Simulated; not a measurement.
# CH4, r2SCAN: a self-consistent calculation at fixed positions

Program: an electronic-structure code (development build), plane waves with its own PAW datasets. The system is an isolated atom, molecule or cluster in a periodic box.

## Input

Lengths are in Å, energies in eV and positions fractional. Keys for the starting density, mixing and convergence are left out.

```yaml
crystal:
  lattice:
    - [11.093879, 0.0, 0.0]
    - [0.0, 11.148336, 0.0]
    - [0.0, 0.0, 11.270984]
  atoms:
    - { symbol: C, position: [0.497836269, 0.487316547, 0.506851633] }
    - { symbol: H, position: [0.426739803, 0.424655311, 0.523508614] }
    - { symbol: H, position: [0.464001425, 0.575344689, 0.507589519] }
    - { symbol: H, position: [0.546824041, 0.476634553, 0.420034302] }
    - { symbol: H, position: [0.573260197, 0.474057056, 0.579965698] }
kpoints:
  mp_grid: { grid: [1, 1, 1], shift: [0.0, 0.0, 0.0] }
magnetization:
  spin_polarized: false
scf:
  occupations: { method: fermi_dirac }
  lower_state_search: "off"
hamiltonian:
  pseudopotentials: { kind: paw }
  xc: r2scan
basis:
  ecutwfc: 500
```

## Result

- Free energy: -316.4782 eV per cell, -63.2956 eV per atom (its zero depends on the PAW datasets)
- Energy extrapolated to zero smearing: -316.4782 eV per cell
- Valence electrons: 8
- k-points at the start of the run: 1
- Spin: not polarised

Electrons near each atom are the smooth valence density's integral over a sphere (radii in Å: C 1.06, H 0.66). The spheres may overlap, only waves up to 11 Å⁻¹ are summed, and the values aren't ionic charges.

| Atom | Electrons |
|---|---|
| C 1 | 4.54 |
| H 2 | 0.90 |
| H 3 | 0.93 |
| H 4 | 0.83 |
| H 5 | 0.77 |

Long-wave Fourier components of the smooth valence density, as its integral over the cell times exp(-iG·r), in electrons:

| h k l | d, Å | Re | Im |
|---|---|---|---|
| 0 0 1 | 11.271 | -7.48 | 0.35 |
| 0 1 0 | 11.148 | -7.48 | -0.61 |
| 1 0 0 | 11.094 | -7.47 | 0.01 |
| 0 1 1 | 7.926 | 7.04 | 0.23 |
| 0 1 -1 | 7.926 | 6.94 | 0.87 |
| 1 0 1 | 7.906 | 6.98 | -0.25 |
| 1 0 -1 | 7.906 | 6.99 | 0.36 |
| 1 1 0 | 7.864 | 7.00 | 0.47 |
| 1 -1 0 | 7.864 | 6.98 | -0.60 |
| 1 1 1 | 6.449 | -6.57 | -0.22 |
| 1 1 -1 | 6.449 | -6.50 | -0.76 |
| 1 -1 1 | 6.449 | -6.49 | 0.76 |
| 1 -1 -1 | 6.449 | -6.59 | 0.20 |
| 0 0 2 | 5.636 | 6.12 | -0.63 |

This state isn't known to be the ground state.
